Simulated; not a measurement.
# O2Ba4V4Tl4, PBE +U: a self-consistent calculation at fixed positions

Program: an electronic-structure code (development build), plane waves with its own PAW datasets. The cell is a known structure type with other elements put in, at an estimated volume. It was generated, and needn't be a real material.

## Input

Lengths are in Å, energies in eV and positions fractional. Keys for the starting density, mixing and convergence are left out.

```yaml
crystal:
  lattice:
    - [2.40816084, 4.17105663, 0.0]
    - [-2.40816084, 4.17105663, 0.0]
    - [0.0, 0.0, 20.15274222]
  atoms:
    - { symbol: O, position: [0.3333, 0.3334, 0.75] }
    - { symbol: O, position: [0.6666, 0.6667, 0.25] }
    - { symbol: Ba, position: [0.0, 0.0, 0.0] }
    - { symbol: Ba, position: [0.0, 0.0, 0.5] }
    - { symbol: V, position: [0.3333, 0.3334, 0.6499] }
    - { symbol: V, position: [0.6666, 0.6667, 0.1499] }
    - { symbol: V, position: [0.3333, 0.3334, 0.8501] }
    - { symbol: V, position: [0.6667, 0.6667, 0.3501] }
    - { symbol: Tl, position: [0.3333, 0.3334, 0.3883] }
    - { symbol: Tl, position: [0.6666, 0.6667, 0.8883] }
    - { symbol: Tl, position: [0.3333, 0.3334, 0.1117] }
    - { symbol: Tl, position: [0.6667, 0.6667, 0.6117] }
    - { symbol: Ba, position: [0.0, 0.0, 0.25] }
    - { symbol: Ba, position: [0.0, 0.0, 0.75] }
kpoints:
  mp_grid: { grid: [4, 4, 1], shift: [0.0, 0.0, 0.5] }
magnetization:
  spin_polarized: true
scf:
  occupations: { method: gaussian, width: 0.0572 }
hamiltonian:
  pseudopotentials: { kind: paw }
  xc: pbe
  hubbard:
    projectors: all-electron-ortho-atomic
    sites: [{ species: V, l: d, u_eff: 3.4 }]
basis:
  ecutwfc: 420
```

## Result

- Free energy: -82351.6171 eV per cell, -5882.2584 eV per atom (its zero depends on the PAW datasets)
- Energy extrapolated to zero smearing: -82351.6053 eV per cell
- Valence electrons: 156
- k-points at the start of the run: 10
- Spin: collinear
- Total spin moment of the cell: about 0.0 μB

Electrons near each atom are the smooth valence density's integral over a sphere (radii in Å: O 0.95, Ba 1.40, V 1.40, Tl 1.40). The spheres may overlap, only waves up to 11 Å⁻¹ are summed, and the values aren't ionic charges. The spin moments are the program's own, from other spheres that don't overlap.

| Atom | Electrons | Spin moment, μB |
|---|---|---|
| O 1 | 5.67 | 0.00 |
| O 2 | 5.67 | 0.00 |
| Ba 3 | 7.35 | 0.00 |
| Ba 4 | 7.35 | 0.00 |
| V 5 | 12.01 | -2.27 |
| V 6 | 12.01 | -2.27 |
| V 7 | 12.01 | 2.27 |
| V 8 | 12.01 | 2.27 |
| Tl 9 | 11.38 | -0.04 |
| Tl 10 | 11.38 | -0.04 |
| Tl 11 | 11.38 | 0.04 |
| Tl 12 | 11.38 | 0.04 |
| Ba 13 | 7.39 | 0.00 |
| Ba 14 | 7.39 | 0.00 |

Long-wave Fourier components of the smooth valence density, as its integral over the cell times exp(-iG·r), in electrons:

| h k l | d, Å | Re | Im |
|---|---|---|---|
| 0 0 2 | 10.076 | -18.9 | 0.00 |
| 0 0 4 | 5.038 | -36.9 | 0.00 |
| 0 1 0 | 4.171 | -22.0 | 0.01 |
| 1 0 0 | 4.171 | -22.0 | -0.01 |
| 1 1 0 | 4.171 | -21.9 | 0.01 |
| 0 1 1 | 4.085 | 16.9 | 0.00 |
| 0 1 -1 | 4.085 | -16.9 | 0.01 |
| 1 0 1 | 4.085 | 16.9 | 0.00 |
| 1 0 -1 | 4.085 | -16.9 | -0.01 |
| 1 1 1 | 4.085 | -16.9 | 0.00 |
| 1 1 -1 | 4.085 | 16.9 | 0.00 |
| 0 1 2 | 3.854 | 8.14 | 0.00 |
| 0 1 -2 | 3.854 | 8.14 | 0.00 |
| 1 0 2 | 3.854 | 8.14 | 0.00 |

This state isn't known to be the ground state.
